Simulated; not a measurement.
# EuIr2B2, a composed functional: a self-consistent calculation at fixed positions

Program: an electronic-structure code (development build), plane waves with its own PAW datasets. The cell is a crystal's, with a point defect. It was generated, and needn't be a real material.

## Input

Lengths are in Å, energies in eV and positions fractional. Keys for the starting density, mixing and convergence are left out.

```yaml
crystal:
  lattice:
    - [-0.066656, 3.856585, -0.063515]
    - [3.824882, -0.066656, -0.033115]
    - [1.925891, 1.984684, -5.414043]
  atoms:
    - { symbol: Eu, position: [0.042718, 0.026821, 0.003771] }
    - { symbol: Ir, position: [0.773637, 0.292281, 0.487655] }
    - { symbol: Ir, position: [0.258411, 0.739674, 0.504868] }
    - { symbol: B, position: [0.430624, 0.396822, 0.227927] }
    - { symbol: B, position: [0.662932, 0.649125, 0.740773] }
kpoints:
  mp_grid: { grid: [5, 5, 4], shift: [0.5, 0.0, 0.0] }
magnetization:
  spin_polarized: false
scf:
  occupations: { method: fermi_dirac }
  lower_state_search: "off"
hamiltonian:
  pseudopotentials: { kind: paw }
  xc: { exchange: { b88: 0.79, rpbe: 0.21 }, correlation: pbe }
basis:
  ecutwfc: 420
```

## Result

- Free energy: -33038.1000 eV per cell, -6607.6200 eV per atom (its zero depends on the PAW datasets)
- Energy extrapolated to zero smearing: -33037.6614 eV per cell
- Valence electrons: 57
- k-points at the start of the run: 51
- Spin: not polarised

Electrons near each atom are the smooth valence density's integral over a sphere (radii in Å: Eu 1.40, Ir 1.40, B 1.15). The spheres may overlap, only waves up to 11 Å⁻¹ are summed, and the values aren't ionic charges.

| Atom | Electrons |
|---|---|
| Eu 1 | 14.71 |
| Ir 2 | 16.08 |
| Ir 3 | 16.08 |
| B 4 | 2.53 |
| B 5 | 2.63 |

Long-wave Fourier components of the smooth valence density, as its integral over the cell times exp(-iG·r), in electrons:

| h k l | d, Å | Re | Im |
|---|---|---|---|
| 0 0 1 | 5.363 | -14.5 | -0.98 |
| 1 0 1 | 3.666 | 8.56 | -2.79 |
| 0 1 1 | 3.622 | 11.0 | -2.22 |
| 1 0 0 | 3.588 | 9.38 | -2.33 |
| 0 1 0 | 3.580 | 4.76 | -1.14 |
| 1 -1 0 | 2.763 | -6.96 | -1.26 |
| 0 0 2 | 2.681 | 23.8 | -0.05 |
| 1 1 1 | 2.667 | -7.30 | -1.50 |
| 1 0 2 | 2.666 | 8.50 | -2.73 |
| 0 1 2 | 2.635 | 8.55 | -1.69 |
| 0 1 -1 | 2.588 | 13.1 | -1.97 |
| 1 0 -1 | 2.578 | 7.40 | -2.25 |
| 1 -1 1 | 2.467 | 23.3 | -0.58 |
| 1 -1 -1 | 2.445 | 23.5 | -1.00 |

This state isn't known to be the ground state.
